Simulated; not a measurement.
# Sb4Os2, r2SCAN: a self-consistent calculation at fixed positions

Program: an electronic-structure code (development build), plane waves with its own PAW datasets. The cell is strained, with displaced atoms. It was generated, and needn't be a real material.

## Input

Lengths are in Å, energies in eV and positions fractional. Keys for the starting density, mixing and convergence are left out.

```yaml
crystal:
  lattice:
    - [5.978106, 0.00067, 0.002555]
    - [0.000753, 6.726519, -0.000656]
    - [0.001381, -0.000315, 3.229457]
  atoms:
    - { symbol: Sb, position: [0.17903, 0.339485, 0.017718] }
    - { symbol: Sb, position: [0.825772, 0.636448, 0.979929] }
    - { symbol: Sb, position: [0.682286, 0.144493, 0.494219] }
    - { symbol: Sb, position: [0.317609, 0.873808, 0.503372] }
    - { symbol: Os, position: [0.992211, 0.017749, 0.977072] }
    - { symbol: Os, position: [0.470929, 0.506194, 0.513053] }
kpoints:
  mp_grid: { grid: [3, 3, 6], shift: [0.5, 0.0, 0.0] }
magnetization:
  spin_polarized: false
scf:
  occupations: { method: fermi_dirac }
  lower_state_search: "off"
hamiltonian:
  pseudopotentials: { kind: paw }
  xc: r2scan
basis:
  ecutwfc: 500
```

## Result

- Free energy: -48791.5332 eV per cell, -8131.9222 eV per atom (its zero depends on the PAW datasets)
- Energy extrapolated to zero smearing: -48791.5301 eV per cell
- Valence electrons: 92
- k-points at the start of the run: 28
- Spin: not polarised

Electrons near each atom are the smooth valence density's integral over a sphere (radii in Å: Sb 1.40, Os 1.40). The spheres may overlap, only waves up to 11 Å⁻¹ are summed, and the values aren't ionic charges.

| Atom | Electrons |
|---|---|
| Sb 1 | 13.39 |
| Sb 2 | 13.15 |
| Sb 3 | 13.30 |
| Sb 4 | 13.25 |
| Os 5 | 15.11 |
| Os 6 | 14.90 |

Long-wave Fourier components of the smooth valence density, as its integral over the cell times exp(-iG·r), in electrons:

| h k l | d, Å | Re | Im |
|---|---|---|---|
| 0 1 0 | 6.726 | 1.59 | -3.20 |
| 1 0 0 | 5.978 | 1.04 | -2.01 |
| 1 1 0 | 4.469 | 11.4 | -0.89 |
| 1 -1 0 | 4.468 | 12.6 | 2.50 |
| 0 2 0 | 3.363 | 11.9 | -3.62 |
| 0 0 1 | 3.229 | -0.17 | 2.25 |
| 2 0 0 | 2.989 | -4.84 | 4.42 |
| 1 2 0 | 2.932 | 28.8 | -2.74 |
| 1 -2 0 | 2.931 | -31.4 | 1.30 |
| 0 1 -1 | 2.912 | -2.17 | -1.74 |
| 0 1 1 | 2.911 | -5.94 | -1.18 |
| 1 0 1 | 2.842 | 30.4 | 2.59 |
| 1 0 -1 | 2.840 | 32.9 | 1.20 |
| 2 1 0 | 2.732 | -20.4 | -2.08 |

This state isn't known to be the ground state.
